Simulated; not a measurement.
# Al2CsS4, PBE: a self-consistent calculation at fixed positions

Program: an electronic-structure code (development build), plane waves with its own PAW datasets. The cell is a known structure type with other elements put in, at an estimated volume. It was generated, and needn't be a real material.

## Input

Lengths are in Å, energies in eV and positions fractional. Keys for the starting density, mixing and convergence are left out.

```yaml
crystal:
  lattice:
    - [0.0, 5.802109, 0.0]
    - [5.802109, 0.0, 0.0]
    - [2.901055, 2.901055, -5.423619]
  atoms:
    - { symbol: Al, position: [0.5, 0.5, 0.0] }
    - { symbol: Cs, position: [0.0, 0.0, 0.0] }
    - { symbol: Al, position: [0.75, 0.25, 0.5] }
    - { symbol: S, position: [0.397, 0.417, 0.726] }
    - { symbol: S, position: [0.583, 0.123, 0.274] }
    - { symbol: S, position: [0.877, 0.857, 0.726] }
    - { symbol: S, position: [0.143, 0.603, 0.274] }
kpoints:
  mp_grid: { grid: [4, 4, 4], shift: [0.0, 0.0, 0.0] }
magnetization:
  spin_polarized: false
scf:
  occupations: { method: fermi_dirac }
  lower_state_search: "off"
hamiltonian:
  pseudopotentials: { kind: paw }
  xc: pbe
basis:
  ecutwfc: 420
```

## Result

- Free energy: -10356.2773 eV per cell, -1479.4682 eV per atom (its zero depends on the PAW datasets)
- Energy extrapolated to zero smearing: -10356.1807 eV per cell
- Valence electrons: 39
- k-points at the start of the run: 14
- Spin: not polarised

Electrons near each atom are the smooth valence density's integral over a sphere (radii in Å: Al 1.40, Cs 1.40, S 1.32). The spheres may overlap, only waves up to 11 Å⁻¹ are summed, and the values aren't ionic charges.

| Atom | Electrons |
|---|---|
| Al 1 | 2.05 |
| Cs 2 | 6.92 |
| Al 3 | 1.89 |
| S 4 | 5.31 |
| S 5 | 5.31 |
| S 6 | 5.31 |
| S 7 | 5.31 |

Long-wave Fourier components of the smooth valence density, as its integral over the cell times exp(-iG·r), in electrons:

| h k l | d, Å | Re | Im |
|---|---|---|---|
| 0 0 1 | 5.424 | 3.34 | 0.00 |
| 0 1 1 | 5.116 | 2.90 | 0.64 |
| 1 0 1 | 5.116 | 2.90 | -0.64 |
| 0 1 0 | 5.116 | 2.90 | -0.64 |
| 1 0 0 | 5.116 | 2.90 | 0.64 |
| 1 1 1 | 4.103 | 5.09 | 0.00 |
| 1 -1 0 | 4.103 | 5.09 | 0.00 |
| 1 1 2 | 3.272 | 4.68 | -11.9 |
| 1 1 0 | 3.272 | 4.68 | 11.9 |
| 1 -1 1 | 3.272 | 4.68 | 11.9 |
| 1 -1 -1 | 3.272 | 4.68 | -11.9 |
| 0 1 2 | 3.069 | 3.90 | -0.70 |
| 0 1 -1 | 3.069 | 3.90 | 0.70 |
| 1 0 2 | 3.069 | 3.90 | 0.70 |

This state isn't known to be the ground state.
